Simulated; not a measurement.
# Y8, r2SCAN: a self-consistent calculation at fixed positions

Program: an electronic-structure code (development build), plane waves with its own PAW datasets. The cell is disordered. It was generated, and needn't be a real material.

## Input

Lengths are in Å, energies in eV and positions fractional. Keys for the starting density, mixing and convergence are left out.

```yaml
crystal:
  lattice:
    - [6.696159, 0.187505, -0.433148]
    - [-0.184308, 6.628366, -0.989763]
    - [-0.064083, 0.719012, 6.523225]
  atoms:
    - { symbol: "Y", position: [0.063132, 0.974314, 0.693275] }
    - { symbol: "Y", position: [0.862599, 0.715324, 0.277345] }
    - { symbol: "Y", position: [0.073876, 0.178797, 0.179299] }
    - { symbol: "Y", position: [0.279138, 0.646391, 0.021474] }
    - { symbol: "Y", position: [0.783885, 0.394871, 0.648511] }
    - { symbol: "Y", position: [0.302808, 0.513077, 0.514372] }
    - { symbol: "Y", position: [0.587069, 0.089602, 0.978889] }
    - { symbol: "Y", position: [0.499498, 0.004302, 0.46897] }
kpoints:
  mp_grid: { grid: [3, 3, 3], shift: [0.0, 0.5, 0.0] }
magnetization:
  spin_polarized: false
scf:
  occupations: { method: fermi_dirac }
  lower_state_search: "off"
hamiltonian:
  pseudopotentials: { kind: paw }
  xc: r2scan
basis:
  ecutwfc: 500
```

## Result

- Free energy: -30875.4139 eV per cell, -3859.4267 eV per atom (its zero depends on the PAW datasets)
- Energy extrapolated to zero smearing: -30875.2067 eV per cell
- Valence electrons: 88
- k-points at the start of the run: 14
- Spin: not polarised

Electrons near each atom are the smooth valence density's integral over a sphere (radii in Å: Y 1.40). The spheres may overlap, only waves up to 11 Å⁻¹ are summed, and the values aren't ionic charges.

| Atom | Electrons |
|---|---|
| Y 1 | 8.80 |
| Y 2 | 8.80 |
| Y 3 | 8.79 |
| Y 4 | 8.76 |
| Y 5 | 8.78 |
| Y 6 | 8.82 |
| Y 7 | 8.77 |
| Y 8 | 8.84 |

Long-wave Fourier components of the smooth valence density, as its integral over the cell times exp(-iG·r), in electrons:

| h k l | d, Å | Re | Im |
|---|---|---|---|
| 0 1 0 | 6.699 | 6.09 | -0.55 |
| 1 0 0 | 6.696 | 2.94 | -4.72 |
| 0 0 1 | 6.542 | -6.27 | -2.33 |
| 1 0 -1 | 4.853 | 2.42 | 0.46 |
| 0 1 -1 | 4.771 | -0.40 | -0.53 |
| 1 1 0 | 4.753 | 2.78 | 4.90 |
| 1 -1 0 | 4.719 | -7.38 | 2.40 |
| 0 1 1 | 4.595 | 9.56 | -0.12 |
| 1 0 1 | 4.523 | -0.71 | -4.62 |
| 1 1 -1 | 3.993 | 1.42 | -11.5 |
| 1 -1 -1 | 3.870 | -8.71 | 11.2 |
| 1 -1 1 | 3.786 | 1.74 | -1.39 |
| 1 1 1 | 3.712 | 6.05 | 17.2 |
| 0 2 0 | 3.350 | 10.4 | -11.5 |

This state isn't known to be the ground state.
